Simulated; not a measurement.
# Pb2, r2SCAN: a self-consistent calculation at fixed positions

Program: an electronic-structure code (development build), plane waves with its own PAW datasets. The system is an isolated atom, molecule or cluster in a periodic box.

## Input

Lengths are in Å, energies in eV and positions fractional. Keys for the starting density, mixing and convergence are left out.

```yaml
crystal:
  lattice:
    - [10.137038, 0.0, 0.0]
    - [0.0, 13.459872, 0.0]
    - [0.0, 0.0, 11.971848]
  atoms:
    - { symbol: Pb, position: [0.225644, 0.497742, 0.799248] }
    - { symbol: Pb, position: [0.324985, 0.38203, 0.007555] }
kpoints:
  mp_grid: { grid: [1, 1, 1], shift: [0.0, 0.0, 0.0] }
magnetization:
  spin_polarized: false
scf:
  occupations: { method: fermi_dirac }
  lower_state_search: "off"
hamiltonian:
  pseudopotentials: { kind: paw }
  xc: r2scan
basis:
  ecutwfc: 500
```

## Result

- Free energy: -23837.7108 eV per cell, -11918.8554 eV per atom (its zero depends on the PAW datasets)
- Energy extrapolated to zero smearing: -23837.5654 eV per cell
- Valence electrons: 28
- k-points at the start of the run: 1
- Spin: not polarised

Electrons near each atom are the smooth valence density's integral over a sphere (radii in Å: Pb 1.40). The spheres may overlap, only waves up to 11 Å⁻¹ are summed, and the values aren't ionic charges.

| Atom | Electrons |
|---|---|
| Pb 1 | 11.89 |
| Pb 2 | 11.89 |

Long-wave Fourier components of the smooth valence density, as its integral over the cell times exp(-iG·r), in electrons:

| h k l | d, Å | Re | Im |
|---|---|---|---|
| 0 1 0 | 13.460 | -23.4 | -9.28 |
| 0 0 1 | 11.972 | 17.4 | 12.1 |
| 1 0 0 | 10.137 | -3.95 | -24.6 |
| 0 1 1 | 8.945 | -13.6 | -20.5 |
| 0 1 -1 | 8.945 | -13.1 | 3.06 |
| 1 1 0 | 8.097 | -5.48 | 24.6 |
| 1 -1 0 | 8.097 | 10.1 | 16.9 |
| 1 0 1 | 7.736 | 6.14 | -12.8 |
| 1 0 -1 | 7.736 | -16.3 | -17.0 |
| 0 2 0 | 6.730 | 13.1 | 12.4 |
| 1 1 1 | 6.707 | -14.6 | 13.5 |
| 1 1 -1 | 6.707 | 6.95 | 17.0 |
| 1 -1 1 | 6.707 | -0.41 | 5.76 |
| 1 -1 -1 | 6.707 | 22.0 | 10.0 |

This state isn't known to be the ground state.
